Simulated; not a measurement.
# BaBrO4, r2SCAN: a self-consistent calculation at fixed positions

Program: an electronic-structure code (development build), plane waves with its own PAW datasets. The cell is a known structure type with other elements put in, at an estimated volume. It was generated, and needn't be a real material.

## Input

Lengths are in Å, energies in eV and positions fractional. Keys for the starting density, mixing and convergence are left out.

```yaml
crystal:
  lattice:
    - [0.0, 3.872052, 3.872052]
    - [3.872052, 0.0, 3.872052]
    - [3.872052, 3.872052, 0.0]
  atoms:
    - { symbol: Ba, position: [0.5, 0.5, 0.5] }
    - { symbol: Br, position: [0.0, 0.0, 0.0] }
    - { symbol: O, position: [0.127, 0.127, 0.127] }
    - { symbol: O, position: [0.619, 0.127, 0.127] }
    - { symbol: O, position: [0.127, 0.127, 0.619] }
    - { symbol: O, position: [0.127, 0.619, 0.127] }
kpoints:
  mp_grid: { grid: [4, 4, 4], shift: [0.0, 0.0, 0.0] }
magnetization:
  spin_polarized: false
scf:
  occupations: { method: fermi_dirac }
  lower_state_search: "off"
hamiltonian:
  pseudopotentials: { kind: paw }
  xc: r2scan
basis:
  ecutwfc: 500
```

## Result

- Free energy: -11024.5131 eV per cell, -1837.4189 eV per atom (its zero depends on the PAW datasets)
- Energy extrapolated to zero smearing: -11024.4789 eV per cell
- Valence electrons: 41
- k-points at the start of the run: 8
- Spin: not polarised

Electrons near each atom are the smooth valence density's integral over a sphere (radii in Å: Ba 1.40, Br 1.40, O 0.95). The spheres may overlap, only waves up to 11 Å⁻¹ are summed, and the values aren't ionic charges.

| Atom | Electrons |
|---|---|
| Ba 1 | 7.22 |
| Br 2 | 8.66 |
| O 3 | 5.70 |
| O 4 | 5.70 |
| O 5 | 5.70 |
| O 6 | 5.70 |

Long-wave Fourier components of the smooth valence density, as its integral over the cell times exp(-iG·r), in electrons:

| h k l | d, Å | Re | Im |
|---|---|---|---|
| 0 1 0 | 4.471 | 5.78 | -7.99 |
| 1 0 0 | 4.471 | 5.78 | -7.99 |
| 0 0 1 | 4.471 | 5.78 | -7.99 |
| 1 1 1 | 4.471 | 5.78 | 7.99 |
| 1 1 0 | 3.872 | 8.05 | 0.00 |
| 0 1 1 | 3.872 | 8.05 | 0.00 |
| 1 0 1 | 3.872 | 8.05 | 0.00 |
| 1 -1 0 | 2.738 | 4.73 | 0.00 |
| 0 1 -1 | 2.738 | 4.73 | 0.00 |
| 1 0 -1 | 2.738 | 4.73 | 0.00 |
| 1 2 1 | 2.738 | 4.73 | 0.00 |
| 2 1 1 | 2.738 | 4.73 | 0.00 |
| 1 1 2 | 2.738 | 4.73 | 0.00 |
| 1 -1 1 | 2.335 | -5.77 | 5.15 |

This state isn't known to be the ground state.
